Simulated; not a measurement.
# Cu4Er4, PBE: a self-consistent calculation at fixed positions

Program: an electronic-structure code (development build), plane waves with its own PAW datasets. The cell is disordered. It was generated, and needn't be a real material.

## Input

Lengths are in Å, energies in eV and positions fractional. Keys for the starting density, mixing and convergence are left out.

```yaml
crystal:
  lattice:
    - [6.147101, 0.5964, 0.21412]
    - [-0.580043, 5.230078, 0.530194]
    - [-0.551571, -0.62304, 5.35587]
  atoms:
    - { symbol: Cu, position: [0.557622, 0.882973, 0.794314] }
    - { symbol: Cu, position: [0.15832, 0.005954, 0.363708] }
    - { symbol: Cu, position: [0.983751, 0.210413, 0.992694] }
    - { symbol: Cu, position: [0.978598, 0.591889, 0.261683] }
    - { symbol: Er, position: [0.114808, 0.740118, 0.80251] }
    - { symbol: Er, position: [0.428926, 0.323119, 0.025711] }
    - { symbol: Er, position: [0.714251, 0.326544, 0.571891] }
    - { symbol: Er, position: [0.575379, 0.823788, 0.296208] }
kpoints:
  mp_grid: { grid: [3, 4, 4], shift: [0.0, 0.0, 0.5] }
magnetization:
  spin_polarized: false
scf:
  occupations: { method: fermi_dirac }
  lower_state_search: "off"
hamiltonian:
  pseudopotentials: { kind: paw }
  xc: pbe
basis:
  ecutwfc: 420
```

## Result

- Free energy: -74843.7620 eV per cell, -9355.4702 eV per atom (its zero depends on the PAW datasets)
- Energy extrapolated to zero smearing: -74842.6945 eV per cell
- Valence electrons: 164
- k-points at the start of the run: 24
- Spin: not polarised

Electrons near each atom are the smooth valence density's integral over a sphere (radii in Å: Cu 1.40, Er 1.40). The spheres may overlap, only waves up to 11 Å⁻¹ are summed, and the values aren't ionic charges.

| Atom | Electrons |
|---|---|
| Cu 1 | 18.54 |
| Cu 2 | 18.40 |
| Cu 3 | 18.50 |
| Cu 4 | 18.50 |
| Er 5 | 20.02 |
| Er 6 | 20.12 |
| Er 7 | 20.10 |
| Er 8 | 20.17 |

Long-wave Fourier components of the smooth valence density, as the integral over the cell of the density times exp(-iG·r), in electrons:

| h k l | d, Å | Re | Im |
|---|---|---|---|
| 1 0 0 | 6.160 | 3.59 | 2.19 |
| 0 0 1 | 5.404 | 11.8 | -7.97 |
| 0 1 0 | 5.288 | 10.2 | 5.70 |
| 1 0 -1 | 4.229 | 5.79 | -7.31 |
| 1 -1 0 | 4.034 | -19.4 | -9.97 |
| 1 1 0 | 3.992 | -2.61 | -12.2 |
| 1 0 1 | 3.913 | -2.35 | -25.0 |
| 0 1 -1 | 3.788 | -6.35 | -15.8 |
| 0 1 1 | 3.772 | -3.81 | -10.4 |
| 1 -1 -1 | 3.309 | 19.5 | 38.5 |
| 1 1 -1 | 3.297 | 4.08 | -4.24 |
| 1 -1 1 | 3.161 | 8.71 | 0.26 |
| 1 1 1 | 3.131 | -22.1 | 37.9 |
| 2 0 0 | 3.080 | 40.1 | -37.9 |

This state isn't known to be the ground state. Spin polarisation was switched off, and a magnetic state may lie much lower.
